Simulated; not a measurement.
# Sn4Ni4Co4, RPBE: a self-consistent calculation at fixed positions

Program: an electronic-structure code (development build), plane waves with its own PAW datasets. The cell matches entry 1524150 of the Crystallography Open Database, at 1.023 times its volume per atom.

## Input

Lengths are in Å, energies in eV and positions fractional. Keys for the starting density, mixing and convergence are left out.

```yaml
crystal:
  lattice:
    - [4.15082092, 0.0, 5.24696003]
    - [-2.07541046, 3.59471166, 0.0]
    - [4.15082092, 0.0, -5.24696003]
  atoms:
    - { symbol: Sn, position: [0.29165, 0.6667, 0.04165] }
    - { symbol: Sn, position: [0.79165, 0.6667, 0.54165] }
    - { symbol: Sn, position: [0.2083, 0.3333, 0.4583] }
    - { symbol: Sn, position: [0.7083, 0.3333, 0.9583] }
    - { symbol: Ni, position: [0.04165, 0.6667, 0.29165], spin: 2.0 }
    - { symbol: Ni, position: [0.54165, 0.6667, 0.79165], spin: 2.0 }
    - { symbol: Ni, position: [0.4583, 0.3333, 0.2083], spin: 2.0 }
    - { symbol: Ni, position: [0.9583, 0.3333, 0.7083], spin: 2.0 }
    - { symbol: Co, position: [0.0, 0.0, 0.0], spin: 3.0 }
    - { symbol: Co, position: [0.5, 0.0, 0.5], spin: 3.0 }
    - { symbol: Co, position: [0.25, 0.0, 0.75], spin: 3.0 }
    - { symbol: Co, position: [0.75, 0.0, 0.25], spin: 3.0 }
kpoints:
  mp_grid: { grid: [3, 5, 3], shift: [0.0, 0.0, 0.0] }
magnetization:
  spin_polarized: true
scf:
  occupations: { method: fermi_dirac }
hamiltonian:
  pseudopotentials: { kind: paw }
  xc: rpbe
basis:
  ecutwfc: 420
```

## Result

- Free energy: -68033.2643 eV per cell, -5669.4387 eV per atom (its zero depends on the PAW datasets)
- Energy extrapolated to zero smearing: -68033.0991 eV per cell
- Valence electrons: 196
- k-points at the start of the run: 16
- Spin: collinear
- Total spin moment of the cell: about 2.8 μB

Electrons near each atom are the smooth valence density's integral over a sphere (radii in Å: Sn 1.40, Ni 1.38, Co 1.39). The spheres may overlap, only waves up to 11 Å⁻¹ are summed, and the values aren't ionic charges. The spin moments are the program's own, from other spheres that don't overlap.

| Atom | Electrons | Spin moment, μB |
|---|---|---|
| Sn 1 | 12.74 | -0.01 |
| Sn 2 | 12.74 | -0.01 |
| Sn 3 | 12.74 | -0.01 |
| Sn 4 | 12.74 | -0.01 |
| Ni 5 | 18.14 | 0.06 |
| Ni 6 | 18.14 | 0.06 |
| Ni 7 | 18.14 | 0.06 |
| Ni 8 | 18.14 | 0.06 |
| Co 9 | 16.82 | 0.72 |
| Co 10 | 16.82 | 0.72 |
| Co 11 | 16.82 | 0.72 |
| Co 12 | 16.82 | 0.72 |

Long-wave Fourier components of the smooth valence density, as its integral over the cell times exp(-iG·r), in electrons:

| h k l | d, Å | Re | Im |
|---|---|---|---|
| 1 0 1 | 3.595 | 6.61 | -0.02 |
| 1 -1 1 | 3.595 | 6.61 | -0.02 |
| 0 1 0 | 3.595 | 6.64 | 0.00 |
| 0 0 2 | 2.966 | -19.1 | -0.01 |
| 0 1 -2 | 2.966 | 19.1 | -0.01 |
| 2 0 0 | 2.966 | 19.1 | 0.01 |
| 2 -1 0 | 2.966 | -19.1 | -0.01 |
| 1 1 -1 | 2.966 | -19.1 | 0.00 |
| 1 -1 -1 | 2.966 | 19.1 | 0.00 |
| 2 0 -2 | 2.623 | -32.9 | 0.00 |
| 1 1 -3 | 2.119 | 73.4 | -0.01 |
| 3 0 -1 | 2.119 | 73.4 | 0.01 |
| 1 0 -3 | 2.119 | 73.4 | -0.01 |
| 3 -1 -1 | 2.119 | 73.4 | 0.01 |

This state isn't known to be the ground state.
